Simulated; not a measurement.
# LaBAl2Ru2KMgF3, PBE: a self-consistent calculation at fixed positions

Program: an electronic-structure code (development build), plane waves with its own PAW datasets. The cell is a stack of two films. It was generated, and needn't be a real material.

## Input

Lengths are in Å, energies in eV and positions fractional. Keys for the starting density, mixing and convergence are left out.

```yaml
crystal:
  lattice:
    - [5.824516, -0.013141, 0.027621]
    - [0.009533, -4.216525, -0.016702]
    - [0.039875, 0.033236, 8.434337]
  atoms:
    - { symbol: La, position: [0.987132, 0.823274, 0.134891] }
    - { symbol: B, position: [0.455296, 0.852331, 0.135963] }
    - { symbol: Al, position: [0.74619, 0.365587, 0.402948] }
    - { symbol: Al, position: [0.226702, 0.363916, 0.400968] }
    - { symbol: Ru, position: [0.481042, 0.382732, 0.124062], spin: 2.0 }
    - { symbol: Ru, position: [0.483351, 0.861421, 0.413207], spin: 2.0 }
    - { symbol: K, position: [0.23156, 0.713488, 0.693807] }
    - { symbol: Mg, position: [0.716054, 0.2278, 0.683054] }
    - { symbol: F, position: [0.712638, 0.760777, 0.6864] }
    - { symbol: F, position: [0.439529, 0.218814, 0.849968] }
    - { symbol: F, position: [0.971974, 0.230176, 0.859748] }
kpoints:
  mp_grid: { grid: [3, 4, 2], shift: [0.0, 0.0, 0.5] }
magnetization:
  spin_polarized: true
scf:
  occupations: { method: fermi_dirac }
hamiltonian:
  pseudopotentials: { kind: paw }
  xc: pbe
basis:
  ecutwfc: 420
```

## Result

- Free energy: -25127.9198 eV per cell, -2284.3563 eV per atom (its zero depends on the PAW datasets)
- Energy extrapolated to zero smearing: -25127.8486 eV per cell
- Valence electrons: 92
- k-points at the start of the run: 12
- Spin: collinear, with every site's spin moment under 0.01 μB

Electrons near each atom are the smooth valence density's integral over a sphere (radii in Å: La 1.40, B 1.15, Al 1.40, Ru 1.40, K 1.40, Mg 1.40, F 0.96). The spheres may overlap, only waves up to 11 Å⁻¹ are summed, and the values aren't ionic charges.

| Atom | Electrons |
|---|---|
| La 1 | 8.10 |
| B 2 | 2.77 |
| Al 3 | 2.16 |
| Al 4 | 2.09 |
| Ru 5 | 15.07 |
| Ru 6 | 15.08 |
| K 7 | 7.91 |
| Mg 8 | 9.25 |
| F 9 | 6.70 |
| F 10 | 6.66 |
| F 11 | 6.66 |

Long-wave Fourier components of the smooth valence density, as its integral over the cell times exp(-iG·r), in electrons:

| h k l | d, Å | Re | Im |
|---|---|---|---|
| 0 0 1 | 8.434 | 0.85 | 3.04 |
| 1 0 0 | 5.824 | -23.9 | 3.21 |
| 1 0 1 | 4.814 | -1.14 | 5.72 |
| 1 0 -1 | 4.771 | 14.0 | -13.9 |
| 0 0 2 | 4.217 | -12.3 | -9.43 |
| 0 1 0 | 4.216 | 3.20 | -1.42 |
| 0 1 -1 | 3.783 | -16.5 | -18.1 |
| 0 1 1 | 3.759 | 0.54 | -14.1 |
| 1 0 2 | 3.431 | 3.24 | -4.34 |
| 1 1 0 | 3.423 | 7.29 | 4.85 |
| 1 -1 0 | 3.408 | -4.53 | 0.14 |
| 1 0 -2 | 3.400 | -9.89 | -4.79 |
| 1 -1 1 | 3.173 | 11.9 | -20.8 |
| 1 1 -1 | 3.172 | 6.98 | 10.3 |

This state isn't known to be the ground state.
